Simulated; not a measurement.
# Se8Sc4Mn2, revPBE: a self-consistent calculation at fixed positions

Program: an electronic-structure code (development build), plane waves with its own PAW datasets. The cell is a known structure type with other elements put in, at an estimated volume. It was generated, and needn't be a real material.

## Input

Lengths are in Å, energies in eV and positions fractional. Keys for the starting density, mixing and convergence are left out.

```yaml
crystal:
  lattice:
    - [0.0, 5.611047, 5.611047]
    - [5.611047, 0.0, 5.611047]
    - [5.611047, 5.611047, 0.0]
  atoms:
    - { symbol: Se, position: [0.25737, 0.25737, 0.25737] }
    - { symbol: Se, position: [0.27211, 0.74263, 0.74263] }
    - { symbol: Se, position: [0.25737, 0.25737, 0.72789] }
    - { symbol: Se, position: [0.74263, 0.27211, 0.74263] }
    - { symbol: Se, position: [0.72789, 0.25737, 0.25737] }
    - { symbol: Se, position: [0.74263, 0.74263, 0.74263] }
    - { symbol: Se, position: [0.25737, 0.72789, 0.25737] }
    - { symbol: Se, position: [0.74263, 0.74263, 0.27211] }
    - { symbol: Sc, position: [0.5, 0.5, 0.5] }
    - { symbol: Sc, position: [0.0, 0.5, 0.5] }
    - { symbol: Sc, position: [0.5, 0.5, 0.0] }
    - { symbol: Sc, position: [0.5, 0.0, 0.5] }
    - { symbol: Mn, position: [0.125, 0.125, 0.125] }
    - { symbol: Mn, position: [0.875, 0.875, 0.875] }
kpoints:
  mp_grid: { grid: [3, 3, 3], shift: [0.0, 0.0, 0.0] }
magnetization:
  spin_polarized: false
scf:
  occupations: { method: fermi_dirac }
  lower_state_search: "off"
hamiltonian:
  pseudopotentials: { kind: paw }
  xc: revpbe
basis:
  ecutwfc: 420
```

## Result

- Free energy: -60160.1532 eV per cell, -4297.1538 eV per atom (its zero depends on the PAW datasets)
- Energy extrapolated to zero smearing: -60159.7786 eV per cell
- Valence electrons: 202
- k-points at the start of the run: 4
- Spin: not polarised

Electrons near each atom are the smooth valence density's integral over a sphere (radii in Å: Se 1.40, Sc 1.40, Mn 1.40). The spheres may overlap, only waves up to 11 Å⁻¹ are summed, and the values aren't ionic charges.

| Atom | Electrons |
|---|---|
| Se 1 | 15.09 |
| Se 2 | 15.09 |
| Se 3 | 15.09 |
| Se 4 | 15.09 |
| Se 5 | 15.09 |
| Se 6 | 15.09 |
| Se 7 | 15.09 |
| Se 8 | 15.09 |
| Sc 9 | 9.50 |
| Sc 10 | 9.50 |
| Sc 11 | 9.50 |
| Sc 12 | 9.50 |
| Mn 13 | 14.09 |
| Mn 14 | 14.09 |

Long-wave Fourier components of the smooth valence density, as its integral over the cell times exp(-iG·r), in electrons:

| h k l | d, Å | Re | Im |
|---|---|---|---|
| 0 1 0 | 6.479 | -7.64 | 0.00 |
| 1 0 0 | 6.479 | -7.64 | 0.00 |
| 1 1 1 | 6.479 | 7.64 | 0.00 |
| 0 0 1 | 6.479 | -7.64 | 0.00 |
| 1 -1 0 | 3.968 | 24.5 | 0.00 |
| 0 1 -1 | 3.968 | 24.5 | 0.00 |
| 1 0 -1 | 3.968 | 24.5 | 0.00 |
| 1 1 2 | 3.968 | -24.5 | 0.00 |
| 1 2 1 | 3.968 | -24.5 | 0.00 |
| 2 1 1 | 3.968 | -24.5 | 0.00 |
| 0 2 1 | 3.384 | -27.2 | 0.00 |
| 2 0 1 | 3.384 | -27.2 | 0.00 |
| 1 -1 1 | 3.384 | 27.2 | 0.00 |
| 1 -1 -1 | 3.384 | 27.2 | 0.00 |

This state isn't known to be the ground state.
